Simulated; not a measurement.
# Mn4C4O12, PBE +U: a self-consistent calculation at fixed positions

Program: an electronic-structure code (development build), plane waves with its own PAW datasets. The cell matches entry 9000097 of the Crystallography Open Database, at 1.044 times its volume per atom.

## Input

Lengths are in Å, energies in eV and positions fractional. Keys for the starting density, mixing and convergence are left out.

```yaml
crystal:
  lattice:
    - [2.42272128, 1.3987588, 5.29602783]
    - [-2.42272128, 1.3987588, 5.29602783]
    - [0.0, -5.59503518, 10.59205566]
  atoms:
    - { symbol: Mn, position: [0.0, 0.0, 0.0], spin: 4.5 }
    - { symbol: Mn, position: [0.0, 0.0, 0.5], spin: 4.5 }
    - { symbol: Mn, position: [0.5, 0.5, 0.25], spin: -4.5 }
    - { symbol: Mn, position: [0.5, 0.5, 0.75], spin: -4.5 }
    - { symbol: C, position: [0.25, 0.25, 0.125] }
    - { symbol: C, position: [0.25, 0.25, 0.625] }
    - { symbol: C, position: [0.75, 0.75, 0.375] }
    - { symbol: C, position: [0.75, 0.75, 0.875] }
    - { symbol: O, position: [0.5192, 0.9808, 0.125] }
    - { symbol: O, position: [0.5192, 0.9808, 0.625] }
    - { symbol: O, position: [0.25, 0.5192, 0.4904] }
    - { symbol: O, position: [0.25, 0.5192, 0.9904] }
    - { symbol: O, position: [0.9808, 0.25, 0.2596] }
    - { symbol: O, position: [0.9808, 0.25, 0.7596] }
    - { symbol: O, position: [0.4808, 0.0192, 0.375] }
    - { symbol: O, position: [0.4808, 0.0192, 0.875] }
    - { symbol: O, position: [0.75, 0.4808, 0.0096] }
    - { symbol: O, position: [0.75, 0.4808, 0.5096] }
    - { symbol: O, position: [0.0192, 0.75, 0.2404] }
    - { symbol: O, position: [0.0192, 0.75, 0.7404] }
kpoints:
  mp_grid: { grid: [5, 5, 3], shift: [0.5, 0.5, 0.0] }
magnetization:
  spin_polarized: true
scf:
  occupations: { method: fermi_dirac }
hamiltonian:
  pseudopotentials: { kind: paw }
  xc: pbe
  hubbard:
    projectors: all-electron-ortho-atomic
    sites: [{ species: Mn, l: d, u_eff: 5.4 }]
total_charge: 2
basis:
  ecutwfc: 420
```

## Result

- Free energy: -23417.2547 eV per cell, -1170.8627 eV per atom (its zero depends on the PAW datasets)
- Energy extrapolated to zero smearing: -23417.1898 eV per cell
- Valence electrons: 146
- k-points at the start of the run: 38
- Spin: collinear
- Total spin moment of the cell: about -18.0 μB

Electrons near each atom are the smooth valence density's integral over a sphere (radii in Å: Mn 1.40, C 1.06, O 0.95). The spheres may overlap, only waves up to 11 Å⁻¹ are summed, and the values aren't ionic charges. The spin moments are the program's own, from other spheres that don't overlap.

| Atom | Electrons | Spin moment, μB |
|---|---|---|
| Mn 1 | 13.76 | -4.26 |
| Mn 2 | 13.76 | -4.26 |
| Mn 3 | 13.76 | -4.26 |
| Mn 4 | 13.76 | -4.26 |
| C 5 | 5.70 | -0.02 |
| C 6 | 5.70 | -0.02 |
| C 7 | 5.70 | -0.02 |
| C 8 | 5.70 | -0.02 |
| O 9 | 5.88 | 0.07 |
| O 10 | 5.88 | 0.07 |
| O 11 | 5.88 | 0.07 |
| O 12 | 5.88 | 0.07 |
| O 13 | 5.88 | 0.07 |
| O 14 | 5.88 | 0.07 |
| O 15 | 5.88 | 0.07 |
| O 16 | 5.88 | 0.07 |
| O 17 | 5.88 | 0.07 |
| O 18 | 5.88 | 0.07 |
| O 19 | 5.88 | 0.07 |
| O 20 | 5.88 | 0.07 |

Long-wave Fourier components of the smooth valence density, as its integral over the cell times exp(-iG·r), in electrons:

| h k l | d, Å | Re | Im |
|---|---|---|---|
| 1 1 0 | 3.710 | 20.7 | 0.00 |
| 0 1 2 | 3.710 | 20.7 | 0.00 |
| 1 0 2 | 3.710 | 20.7 | 0.00 |
| 1 1 4 | 2.885 | 60.6 | 0.00 |
| 2 1 2 | 2.885 | 60.6 | 0.00 |
| 1 2 2 | 2.885 | 60.6 | 0.00 |
| 2 2 4 | 2.648 | -17.7 | 0.00 |
| 0 1 -2 | 2.423 | 23.4 | 0.00 |
| 1 0 -2 | 2.423 | 23.4 | 0.00 |
| 1 -1 0 | 2.423 | 23.4 | 0.00 |
| 2 1 0 | 2.203 | 30.3 | 0.00 |
| 1 2 0 | 2.203 | -30.3 | 0.00 |
| 0 1 4 | 2.203 | -30.3 | 0.00 |
| 1 0 4 | 2.203 | 30.3 | 0.00 |

This state isn't known to be the ground state.
